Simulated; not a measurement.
# Sn6Yb2, PBE: a self-consistent calculation at fixed positions

Program: an electronic-structure code (development build), plane waves with its own PAW datasets. The cell matches entry 1541075 of the Crystallography Open Database, at 1.049 times its volume per atom.

## Input

Lengths are in Å, energies in eV and positions fractional. Keys for the starting density, mixing and convergence are left out.

```yaml
crystal:
  lattice:
    - [4.75764947, 0.0, 4.75764947]
    - [0.0, 4.75764947, 0.0]
    - [4.75764947, 0.0, -4.75764947]
  atoms:
    - { symbol: Sn, position: [0.25, 0.5, 0.75] }
    - { symbol: Sn, position: [0.75, 0.5, 0.25] }
    - { symbol: Sn, position: [0.0, 0.0, 0.5] }
    - { symbol: Sn, position: [0.5, 0.0, 0.0] }
    - { symbol: Sn, position: [0.25, 0.5, 0.25] }
    - { symbol: Sn, position: [0.75, 0.5, 0.75] }
    - { symbol: Yb, position: [0.0, 0.0, 0.0] }
    - { symbol: Yb, position: [0.5, 0.0, 0.5] }
kpoints:
  mp_grid: { grid: [3, 4, 3], shift: [0.5, 0.0, 0.5] }
magnetization:
  spin_polarized: true
scf:
  occupations: { method: fermi_dirac }
hamiltonian:
  pseudopotentials: { kind: paw }
  xc: pbe
basis:
  ecutwfc: 420
```

## Result

- Free energy: -63738.4671 eV per cell, -7967.3084 eV per atom (its zero depends on the PAW datasets)
- Energy extrapolated to zero smearing: -63738.3251 eV per cell
- Valence electrons: 132
- k-points at the start of the run: 9
- Spin: collinear, with every site's spin moment under 0.01 μB

Electrons near each atom are the smooth valence density's integral over a sphere (radii in Å: Sn 1.40, Yb 1.40). The spheres may overlap, only waves up to 11 Å⁻¹ are summed, and the values aren't ionic charges.

| Atom | Electrons |
|---|---|
| Sn 1 | 12.18 |
| Sn 2 | 12.18 |
| Sn 3 | 12.19 |
| Sn 4 | 12.19 |
| Sn 5 | 12.18 |
| Sn 6 | 12.18 |
| Yb 7 | 22.02 |
| Yb 8 | 22.02 |

Long-wave Fourier components of the smooth valence density, as its integral over the cell times exp(-iG·r), in electrons:

| h k l | d, Å | Re | Im |
|---|---|---|---|
| 0 1 0 | 4.758 | 18.3 | 0.00 |
| 1 0 1 | 4.758 | 18.3 | 0.00 |
| 1 0 -1 | 4.758 | 18.3 | 0.00 |
| 0 0 2 | 3.364 | 17.0 | 0.00 |
| 1 1 1 | 3.364 | 17.0 | 0.00 |
| 1 1 -1 | 3.364 | 17.0 | 0.00 |
| 1 -1 1 | 3.364 | 17.0 | 0.00 |
| 1 -1 -1 | 3.364 | 17.0 | 0.00 |
| 2 0 0 | 3.364 | 17.0 | 0.00 |
| 0 1 2 | 2.747 | 76.0 | 0.00 |
| 0 1 -2 | 2.747 | 76.0 | 0.00 |
| 2 1 0 | 2.747 | 76.0 | 0.00 |
| 2 -1 0 | 2.747 | 76.0 | 0.00 |
| 0 2 0 | 2.379 | 66.6 | 0.00 |

This state isn't known to be the ground state.
